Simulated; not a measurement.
# Li2AgSn, PBE: a self-consistent calculation at fixed positions

Program: an electronic-structure code (development build), plane waves with its own PAW datasets. The cell is strained, with displaced atoms. It was generated, and needn't be a real material.

## Input

Lengths are in Å, energies in eV and positions fractional. Keys for the starting density, mixing and convergence are left out.

```yaml
crystal:
  lattice:
    - [0.008925, 3.242876, 3.241717]
    - [3.248591, 0.007174, 3.243468]
    - [3.243817, 3.239853, 0.011948]
  atoms:
    - { symbol: Li, position: [0.503796, 0.512651, 0.496914] }
    - { symbol: Ag, position: [0.827456, 0.790122, 0.72986] }
    - { symbol: Li, position: [0.216782, 0.220115, 0.277026] }
    - { symbol: Sn, position: [0.010866, 0.931581, 0.07551] }
kpoints:
  mp_grid: { grid: [5, 5, 5], shift: [0.0, 0.0, 0.5] }
magnetization:
  spin_polarized: false
scf:
  occupations: { method: fermi_dirac }
  lower_state_search: "off"
hamiltonian:
  pseudopotentials: { kind: paw }
  xc: pbe
basis:
  ecutwfc: 420
```

## Result

- Free energy: -14024.8810 eV per cell, -3506.2202 eV per atom (its zero depends on the PAW datasets)
- Energy extrapolated to zero smearing: -14024.8681 eV per cell
- Valence electrons: 39
- k-points at the start of the run: 63
- Spin: not polarised

Electrons near each atom are the smooth valence density's integral over a sphere (radii in Å: Li 1.40, Ag 1.40, Sn 1.40). The spheres may overlap, only waves up to 11 Å⁻¹ are summed, and the values aren't ionic charges.

| Atom | Electrons |
|---|---|
| Li 1 | 2.77 |
| Ag 2 | 18.28 |
| Li 3 | 2.87 |
| Sn 4 | 12.44 |

Long-wave Fourier components of the smooth valence density, as the integral over the cell of the density times exp(-iG·r), in electrons:

| h k l | d, Å | Re | Im |
|---|---|---|---|
| 1 1 1 | 3.751 | -1.31 | -10.7 |
| 0 1 0 | 3.740 | 10.7 | 16.1 |
| 1 0 0 | 3.737 | 14.7 | 10.1 |
| 0 0 1 | 3.732 | 4.30 | 7.81 |
| 0 1 1 | 3.242 | -4.52 | 1.12 |
| 1 0 1 | 3.238 | -5.01 | 0.11 |
| 1 1 0 | 3.237 | -1.53 | 11.1 |
| 1 2 1 | 2.295 | 15.2 | -5.20 |
| 2 1 1 | 2.293 | 13.5 | -9.35 |
| 1 1 2 | 2.292 | 16.9 | -7.96 |
| 1 -1 0 | 2.289 | 18.1 | -5.12 |
| 1 0 -1 | 2.286 | 16.7 | -2.69 |
| 0 1 -1 | 2.285 | 15.9 | 1.58 |
| 1 2 2 | 1.958 | 9.26 | 3.96 |

This state isn't known to be the ground state.
